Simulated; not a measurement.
# Ta4In2Sb4, PBE: a self-consistent calculation at fixed positions

Program: an electronic-structure code (development build), plane waves with its own PAW datasets. The cell is a known structure type with other elements put in, then strained and with its atoms displaced. It was generated, and needn't be a real material.

## Input

Lengths are in Å, energies in eV and positions fractional. Keys for the starting density, mixing and convergence are left out.

```yaml
crystal:
  lattice:
    - [7.411865, 0.228532, -0.01004]
    - [0.228532, 7.162478, 0.025709]
    - [-0.005761, 0.014751, 4.14826]
  atoms:
    - { symbol: Ta, position: [0.15957, 0.682085, 0.526794] }
    - { symbol: Ta, position: [0.308671, 0.166098, 0.494758] }
    - { symbol: Ta, position: [0.835656, 0.324569, 0.524713] }
    - { symbol: Ta, position: [0.663144, 0.829719, 0.505232] }
    - { symbol: In, position: [0.986576, 0.017755, 0.04537] }
    - { symbol: In, position: [0.4994, 0.511539, 0.977153] }
    - { symbol: Sb, position: [0.402314, 0.874204, 0.003131] }
    - { symbol: Sb, position: [0.104137, 0.387027, 0.00179] }
    - { symbol: Sb, position: [0.61782, 0.116476, 0.008918] }
    - { symbol: Sb, position: [0.893516, 0.629445, 0.014016] }
kpoints:
  mp_grid: { grid: [3, 3, 4], shift: [0.0, 0.5, 0.0] }
magnetization:
  spin_polarized: false
scf:
  occupations: { method: fermi_dirac }
  lower_state_search: "off"
hamiltonian:
  pseudopotentials: { kind: paw }
  xc: pbe
basis:
  ecutwfc: 420
```

## Result

- Free energy: -76850.7146 eV per cell, -7685.0715 eV per atom (its zero depends on the PAW datasets)
- Energy extrapolated to zero smearing: -76850.5586 eV per cell
- Valence electrons: 138
- k-points at the start of the run: 19
- Spin: not polarised

Electrons near each atom are the smooth valence density's integral over a sphere (radii in Å: Ta 1.40, In 1.40, Sb 1.40). The spheres may overlap, only waves up to 11 Å⁻¹ are summed, and the values aren't ionic charges.

| Atom | Electrons |
|---|---|
| Ta 1 | 10.96 |
| Ta 2 | 10.93 |
| Ta 3 | 10.97 |
| Ta 4 | 11.06 |
| In 5 | 11.56 |
| In 6 | 11.53 |
| Sb 7 | 13.53 |
| Sb 8 | 13.64 |
| Sb 9 | 13.47 |
| Sb 10 | 13.62 |

Long-wave Fourier components of the smooth valence density, as its integral over the cell times exp(-iG·r), in electrons:

| h k l | d, Å | Re | Im |
|---|---|---|---|
| 1 0 0 | 7.401 | 2.22 | 1.71 |
| 0 1 0 | 7.152 | 1.33 | 1.48 |
| 1 1 0 | 5.312 | -15.7 | -1.98 |
| 1 -1 0 | 4.989 | -15.3 | 4.98 |
| 0 0 1 | 4.148 | 27.4 | -0.37 |
| 2 0 0 | 3.700 | 10.3 | -0.94 |
| 1 0 -1 | 3.623 | -1.92 | 4.79 |
| 1 0 1 | 3.614 | -0.79 | -0.33 |
| 0 1 1 | 3.600 | -1.89 | -4.05 |
| 0 1 -1 | 3.577 | -0.67 | 5.28 |
| 0 2 0 | 3.576 | 1.29 | -2.98 |
| 2 1 0 | 3.374 | -5.96 | 3.81 |
| 1 2 0 | 3.302 | 1.50 | -1.82 |
| 1 1 1 | 3.275 | 1.42 | 2.85 |

This state isn't known to be the ground state.
